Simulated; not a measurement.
# ZnI2, LDA: a self-consistent calculation at fixed positions

Program: an electronic-structure code (development build), plane waves with its own PAW datasets. The cell matches entry 9009122 of the Crystallography Open Database, at 1.002 times its volume per atom.

## Input

Lengths are in Å, energies in eV and positions fractional. Keys for the starting density, mixing and convergence are left out.

```yaml
crystal:
  lattice:
    - [4.253182, 0.0, 0.0]
    - [-2.126591, 3.683365, 0.0]
    - [0.0, 0.0, 6.544896]
  atoms:
    - { symbol: Zn, position: [0.0, 0.0, 0.0] }
    - { symbol: I, position: [0.33333, 0.66667, 0.25] }
    - { symbol: I, position: [0.66667, 0.33333, 0.75] }
kpoints:
  mp_grid: { grid: [5, 5, 3], shift: [0.0, 0.0, 0.5] }
magnetization:
  spin_polarized: false
scf:
  occupations: { method: fermi_dirac }
  lower_state_search: "off"
hamiltonian:
  pseudopotentials: { kind: paw }
  xc: lda
basis:
  ecutwfc: 420
```

## Result

- Free energy: -17959.0086 eV per cell, -5986.3362 eV per atom (its zero depends on the PAW datasets)
- Energy extrapolated to zero smearing: -17959.0085 eV per cell
- Valence electrons: 46
- k-points at the start of the run: 12
- Spin: not polarised

Electrons near each atom are the smooth valence density's integral over a sphere (radii in Å: Zn 1.40, I 1.40). The spheres may overlap, only waves up to 11 Å⁻¹ are summed, and the values aren't ionic charges.

| Atom | Electrons |
|---|---|
| Zn 1 | 10.87 |
| I 2 | 15.03 |
| I 3 | 15.03 |

Long-wave Fourier components of the smooth valence density, as the integral over the cell of the density times exp(-iG·r), in electrons:

| h k l | d, Å | Re | Im |
|---|---|---|---|
| 0 0 1 | 6.545 | 10.9 | 0.00 |
| 0 1 0 | 3.683 | -2.58 | 0.00 |
| 1 0 0 | 3.683 | -2.58 | 0.00 |
| 1 -1 0 | 3.683 | -2.58 | 0.00 |
| 0 0 2 | 3.272 | -12.9 | 0.00 |
| 0 1 1 | 3.210 | 27.1 | 0.00 |
| 0 1 -1 | 3.210 | -9.88 | 0.00 |
| 1 0 1 | 3.210 | -9.88 | 0.00 |
| 1 0 -1 | 3.210 | 27.1 | 0.00 |
| 1 -1 1 | 3.210 | 27.1 | 0.00 |
| 1 -1 -1 | 3.210 | -9.88 | 0.00 |
| 0 1 2 | 2.446 | 15.7 | 0.00 |
| 0 1 -2 | 2.446 | 15.6 | 0.00 |
| 1 0 2 | 2.446 | 15.6 | 0.00 |

This state isn't known to be the ground state.
